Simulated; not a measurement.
# Yb12Zn12Sn12, PBE: a self-consistent calculation at fixed positions

Program: an electronic-structure code (development build), plane waves with its own PAW datasets. The cell is a slab in vacuum. It was generated, and needn't be a real material.

## Input

Lengths are in Å, energies in eV and positions fractional. Keys for the starting density, mixing and convergence are left out.

```yaml
crystal:
  lattice:
    - [7.396178, 0.0, 0.0]
    - [0.053883, 4.712805, 0.0]
    - [0.0, 0.0, 40.58453787]
  atoms:
    - { symbol: Yb, position: [0.239195, 0.217528, 0.23998099] }
    - { symbol: Yb, position: [0.2737, 0.730377, 0.35032722] }
    - { symbol: Yb, position: [0.256857, 0.189633, 0.44675015] }
    - { symbol: Yb, position: [0.269419, 0.725403, 0.55178876] }
    - { symbol: Yb, position: [0.286801, 0.16936, 0.65278351] }
    - { symbol: Yb, position: [0.306496, 0.625697, 0.74761557] }
    - { symbol: Yb, position: [0.777222, 0.257977, 0.23837344] }
    - { symbol: Yb, position: [0.771852, 0.696295, 0.34432413] }
    - { symbol: Yb, position: [0.767293, 0.240866, 0.44647127] }
    - { symbol: Yb, position: [0.790013, 0.719827, 0.54584181] }
    - { symbol: Yb, position: [0.803197, 0.16733, 0.65140662] }
    - { symbol: Yb, position: [0.787608, 0.68202, 0.75441146] }
    - { symbol: Zn, position: [0.075529, 0.77907, 0.28141936] }
    - { symbol: Zn, position: [0.089261, 0.186124, 0.38177741] }
    - { symbol: Zn, position: [0.122909, 0.729103, 0.48215037] }
    - { symbol: Zn, position: [0.099445, 0.177525, 0.58767133] }
    - { symbol: Zn, position: [0.098535, 0.667042, 0.68545362] }
    - { symbol: Zn, position: [0.109321, 0.147288, 0.78374369] }
    - { symbol: Zn, position: [0.568835, 0.752739, 0.21274567] }
    - { symbol: Zn, position: [0.571467, 0.251918, 0.31826838] }
    - { symbol: Zn, position: [0.607321, 0.646795, 0.41459134] }
    - { symbol: Zn, position: [0.606703, 0.161884, 0.51865736] }
    - { symbol: Zn, position: [0.603665, 0.69958, 0.61442342] }
    - { symbol: Zn, position: [0.6055, 0.122922, 0.7199435] }
    - { symbol: Sn, position: [0.485936, 0.734026, 0.27549872] }
    - { symbol: Sn, position: [0.484215, 0.241171, 0.3780712] }
    - { symbol: Sn, position: [0.528837, 0.743883, 0.4784424] }
    - { symbol: Sn, position: [0.535694, 0.149078, 0.57623258] }
    - { symbol: Sn, position: [0.526832, 0.651219, 0.6890046] }
    - { symbol: Sn, position: [0.52095, 0.199619, 0.79056063] }
    - { symbol: Sn, position: [0.993872, 0.758059, 0.20943937] }
    - { symbol: Sn, position: [0.004477, 0.217213, 0.31292832] }
    - { symbol: Sn, position: [0.977831, 0.71756, 0.41160602] }
    - { symbol: Sn, position: [0.002246, 0.160365, 0.51360407] }
    - { symbol: Sn, position: [0.034961, 0.708134, 0.61880054] }
    - { symbol: Sn, position: [0.005411, 0.176212, 0.71663018] }
kpoints:
  mp_grid: { grid: [3, 4, 1], shift: [0.5, 0.5, 0.0] }
magnetization:
  spin_polarized: false
scf:
  occupations: { method: fermi_dirac, width: 0.0947 }
  lower_state_search: "off"
hamiltonian:
  pseudopotentials: { kind: paw }
  xc: pbe
efield:
  axis: 3
  dipole_correction: true
  amplitude: 0.095
basis:
  ecutwfc: 420
```

## Result

- Free energy: -277669.1547 eV per cell, -7713.0321 eV per atom (its zero depends on the PAW datasets)
- Energy extrapolated to zero smearing: -277668.6064 eV per cell
- Valence electrons: 600
- k-points at the start of the run: 6
- Spin: not polarised

Electrons near each atom are the smooth valence density's integral over a sphere (radii in Å: Yb 1.40, Zn 1.40, Sn 1.40). The spheres may overlap, only waves up to 11 Å⁻¹ are summed, and the values aren't ionic charges.

| Atom | Electrons |
|---|---|
| Yb 1 | 21.97 |
| Yb 2 | 22.08 |
| Yb 3 | 22.05 |
| Yb 4 | 22.05 |
| Yb 5 | 22.03 |
| Yb 6 | 22.05 |
| Yb 7 | 22.01 |
| Yb 8 | 22.06 |
| Yb 9 | 22.12 |
| Yb 10 | 22.12 |
| Yb 11 | 22.04 |
| Yb 12 | 21.99 |
| Zn 13 | 11.26 |
| Zn 14 | 11.29 |
| Zn 15 | 11.27 |
| Zn 16 | 11.24 |
| Zn 17 | 11.26 |
| Zn 18 | 10.98 |
| Zn 19 | 11.08 |
| Zn 20 | 11.24 |
| Zn 21 | 11.39 |
| Zn 22 | 11.44 |
| Zn 23 | 11.12 |
| Zn 24 | 11.28 |
| Sn 25 | 12.28 |
| Sn 26 | 12.45 |
| Sn 27 | 12.36 |
| Sn 28 | 12.45 |
| Sn 29 | 12.37 |
| Sn 30 | 12.15 |
| Sn 31 | 12.25 |
| Sn 32 | 12.35 |
| Sn 33 | 12.37 |
| Sn 34 | 12.40 |
| Sn 35 | 12.39 |
| Sn 36 | 12.35 |

Long-wave Fourier components of the smooth valence density, as the integral over the cell of the density times exp(-iG·r), in electrons:

| h k l | d, Å | Re | Im |
|---|---|---|---|
| 0 0 1 | 40.584 | -294 | -3.03 |
| 0 0 2 | 20.292 | -100 | -2.51 |
| 0 0 3 | 13.528 | 51.8 | -4.37 |
| 0 0 4 | 10.146 | 77.5 | 13.3 |
| 0 0 5 | 8.117 | 16.6 | 6.08 |
| 1 0 0 | 7.396 | 8.28 | 2.41 |
| 1 0 1 | 7.276 | -0.49 | -9.53 |
| 1 0 -1 | 7.276 | -10.1 | 7.39 |
| 1 0 2 | 6.949 | 1.42 | -5.35 |
| 1 0 -2 | 6.949 | -2.77 | 11.7 |
| 0 0 6 | 6.764 | -50.8 | -23.5 |
| 1 0 3 | 6.489 | 2.45 | 2.05 |
| 1 0 -3 | 6.489 | 4.19 | -19.3 |
| 1 0 4 | 5.976 | -6.58 | 15.3 |

This state isn't known to be the ground state.
